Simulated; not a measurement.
# AuLu, PBE: a self-consistent calculation at fixed positions

Program: an electronic-structure code (development build), plane waves with its own PAW datasets. The cell matches entry 1510226 of the Crystallography Open Database, at 1.044 times its volume per atom.

## Input

Lengths are in Å, energies in eV and positions fractional. Keys for the starting density, mixing and convergence are left out.

```yaml
crystal:
  lattice:
    - [3.546139, 0.0, 0.0]
    - [0.0, 3.546139, 0.0]
    - [0.0, 0.0, 3.546139]
  atoms:
    - { symbol: Au, position: [0.0, 0.0, 0.0] }
    - { symbol: Lu, position: [0.5, 0.5, 0.5] }
kpoints:
  mp_grid: { grid: [5, 5, 5], shift: [0.0, 0.0, 0.0] }
magnetization:
  spin_polarized: false
scf:
  occupations: { method: fermi_dirac }
  lower_state_search: "off"
hamiltonian:
  pseudopotentials: { kind: paw }
  xc: pbe
basis:
  ecutwfc: 420
```

## Result

- Free energy: -27883.5293 eV per cell, -13941.7646 eV per atom (its zero depends on the PAW datasets)
- Energy extrapolated to zero smearing: -27883.5145 eV per cell
- Valence electrons: 44
- k-points at the start of the run: 10
- Spin: not polarised

Electrons near each atom are the smooth valence density's integral over a sphere (radii in Å: Au 1.40, Lu 1.40). The spheres may overlap, only waves up to 11 Å⁻¹ are summed, and the values aren't ionic charges.

| Atom | Electrons |
|---|---|
| Au 1 | 17.92 |
| Lu 2 | 22.83 |

Long-wave Fourier components of the smooth valence density, as its integral over the cell times exp(-iG·r), in electrons:

| h k l | d, Å | Re | Im |
|---|---|---|---|
| 0 0 1 | 3.546 | -5.34 | 0.00 |
| 0 1 0 | 3.546 | -5.34 | 0.00 |
| 1 0 0 | 3.546 | -5.34 | 0.00 |
| 0 1 1 | 2.507 | 24.9 | 0.00 |
| 0 1 -1 | 2.507 | 24.9 | 0.00 |
| 1 0 1 | 2.507 | 24.9 | 0.00 |
| 1 0 -1 | 2.507 | 24.9 | 0.00 |
| 1 1 0 | 2.507 | 24.9 | 0.00 |
| 1 -1 0 | 2.507 | 24.9 | 0.00 |
| 1 1 1 | 2.047 | -5.70 | 0.00 |
| 1 1 -1 | 2.047 | -5.70 | 0.00 |
| 1 -1 1 | 2.047 | -5.70 | 0.00 |
| 1 -1 -1 | 2.047 | -5.70 | 0.00 |
| 0 0 2 | 1.773 | 16.5 | 0.00 |

This state isn't known to be the ground state.
